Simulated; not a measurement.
# PtTaO3, r2SCAN: a self-consistent calculation at fixed positions

Program: an electronic-structure code (development build), plane waves with its own PAW datasets. The cell is a known structure type with other elements put in, at an estimated volume. It was generated, and needn't be a real material.

## Input

Lengths are in Å, energies in eV and positions fractional. Keys for the starting density, mixing and convergence are left out.

```yaml
crystal:
  lattice:
    - [3.700524, 0.0, 0.0]
    - [0.0, 3.700524, 0.0]
    - [0.0, 0.0, 3.700524]
  atoms:
    - { symbol: Pt, position: [0.0, 0.0, 0.0] }
    - { symbol: Ta, position: [0.5, 0.5, 0.5] }
    - { symbol: O, position: [0.0, 0.5, 0.5] }
    - { symbol: O, position: [0.5, 0.0, 0.5] }
    - { symbol: O, position: [0.5, 0.5, 0.0] }
kpoints:
  mp_grid: { grid: [5, 5, 5], shift: [0.0, 0.0, 0.0] }
magnetization:
  spin_polarized: false
scf:
  occupations: { method: fermi_dirac }
  lower_state_search: "off"
hamiltonian:
  pseudopotentials: { kind: paw }
  xc: r2scan
basis:
  ecutwfc: 500
```

## Result

- Free energy: -24184.1649 eV per cell, -4836.8330 eV per atom (its zero depends on the PAW datasets)
- Energy extrapolated to zero smearing: -24184.0798 eV per cell
- Valence electrons: 49
- k-points at the start of the run: 10
- Spin: not polarised

Electrons near each atom are the smooth valence density's integral over a sphere (radii in Å: Pt 1.40, Ta 1.40, O 0.95). The spheres may overlap, only waves up to 11 Å⁻¹ are summed, and the values aren't ionic charges.

| Atom | Electrons |
|---|---|
| Pt 1 | 16.73 |
| Ta 2 | 13.33 |
| O 3 | 5.99 |
| O 4 | 5.99 |
| O 5 | 5.99 |

Long-wave Fourier components of the smooth valence density, as its integral over the cell times exp(-iG·r), in electrons:

| h k l | d, Å | Re | Im |
|---|---|---|---|
| 0 0 1 | 3.700 | -0.10 | 0.00 |
| 0 1 0 | 3.700 | -0.10 | 0.00 |
| 1 0 0 | 3.700 | -0.10 | 0.00 |
| 0 1 1 | 2.617 | 10.9 | 0.00 |
| 0 1 -1 | 2.617 | 10.9 | 0.00 |
| 1 0 1 | 2.617 | 10.9 | 0.00 |
| 1 0 -1 | 2.617 | 10.9 | 0.00 |
| 1 1 0 | 2.617 | 10.9 | 0.00 |
| 1 -1 0 | 2.617 | 10.9 | 0.00 |
| 1 1 1 | 2.136 | 13.4 | 0.00 |
| 1 1 -1 | 2.136 | 13.4 | 0.00 |
| 1 -1 1 | 2.136 | 13.4 | 0.00 |
| 1 -1 -1 | 2.136 | 13.4 | 0.00 |
| 0 0 2 | 1.850 | 17.0 | 0.00 |

This state isn't known to be the ground state.
